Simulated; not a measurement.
# LiAgSn2Sb2, r2SCAN: a self-consistent calculation at fixed positions

Program: an electronic-structure code (development build), plane waves with its own PAW datasets. The cell is a stack of two films. It was generated, and needn't be a real material.

## Input

Lengths are in Å, energies in eV and positions fractional. Keys for the starting density, mixing and convergence are left out.

```yaml
crystal:
  lattice:
    - [3.298953, 0.001354, -0.009967]
    - [0.001354, 3.318467, 0.00114]
    - [-0.034417, 0.003937, 11.411814]
  atoms:
    - { symbol: Li, position: [0.972862, 0.061528, 0.069539] }
    - { symbol: Ag, position: [0.573964, 0.495183, 0.182272] }
    - { symbol: Sn, position: [0.095372, 0.814485, 0.351254] }
    - { symbol: Sn, position: [0.126383, 0.82871, 0.725854] }
    - { symbol: Sb, position: [0.638326, 0.380976, 0.540696] }
    - { symbol: Sb, position: [0.611079, 0.325487, 0.878064] }
kpoints:
  mp_grid: { grid: [6, 5, 2], shift: [0.0, 0.5, 0.5] }
magnetization:
  spin_polarized: false
scf:
  occupations: { method: fermi_dirac }
  lower_state_search: "off"
hamiltonian:
  pseudopotentials: { kind: paw }
  xc: r2scan
basis:
  ecutwfc: 500
```

## Result

- Free energy: -32882.4228 eV per cell, -5480.4038 eV per atom (its zero depends on the PAW datasets)
- Energy extrapolated to zero smearing: -32882.3722 eV per cell
- Valence electrons: 80
- k-points at the start of the run: 30
- Spin: not polarised

Electrons near each atom are the smooth valence density's integral over a sphere (radii in Å: Li 1.40, Ag 1.40, Sn 1.40, Sb 1.40). The spheres may overlap, only waves up to 11 Å⁻¹ are summed, and the values aren't ionic charges.

| Atom | Electrons |
|---|---|
| Li 1 | 2.91 |
| Ag 2 | 18.15 |
| Sn 3 | 12.27 |
| Sn 4 | 12.38 |
| Sb 5 | 13.10 |
| Sb 6 | 13.22 |

Long-wave Fourier components of the smooth valence density, as its integral over the cell times exp(-iG·r), in electrons:

| h k l | d, Å | Re | Im |
|---|---|---|---|
| 0 0 1 | 11.412 | -3.31 | -1.96 |
| 0 0 2 | 5.706 | -12.6 | -0.41 |
| 0 0 3 | 3.804 | -14.6 | 5.36 |
| 0 1 0 | 3.318 | -15.5 | -0.34 |
| 1 0 0 | 3.299 | -10.2 | 8.60 |
| 0 1 1 | 3.187 | 2.63 | 1.37 |
| 0 1 -1 | 3.186 | -8.53 | -14.4 |
| 1 0 -1 | 3.174 | -9.34 | 0.30 |
| 1 0 1 | 3.164 | -5.86 | 7.69 |
| 0 1 2 | 2.869 | -1.79 | -5.32 |
| 0 1 -2 | 2.868 | -0.09 | -23.2 |
| 1 0 -2 | 2.863 | -8.47 | 1.56 |
| 0 0 4 | 2.853 | -6.06 | 3.79 |
| 1 0 2 | 2.849 | 0.76 | 16.5 |

This state isn't known to be the ground state.
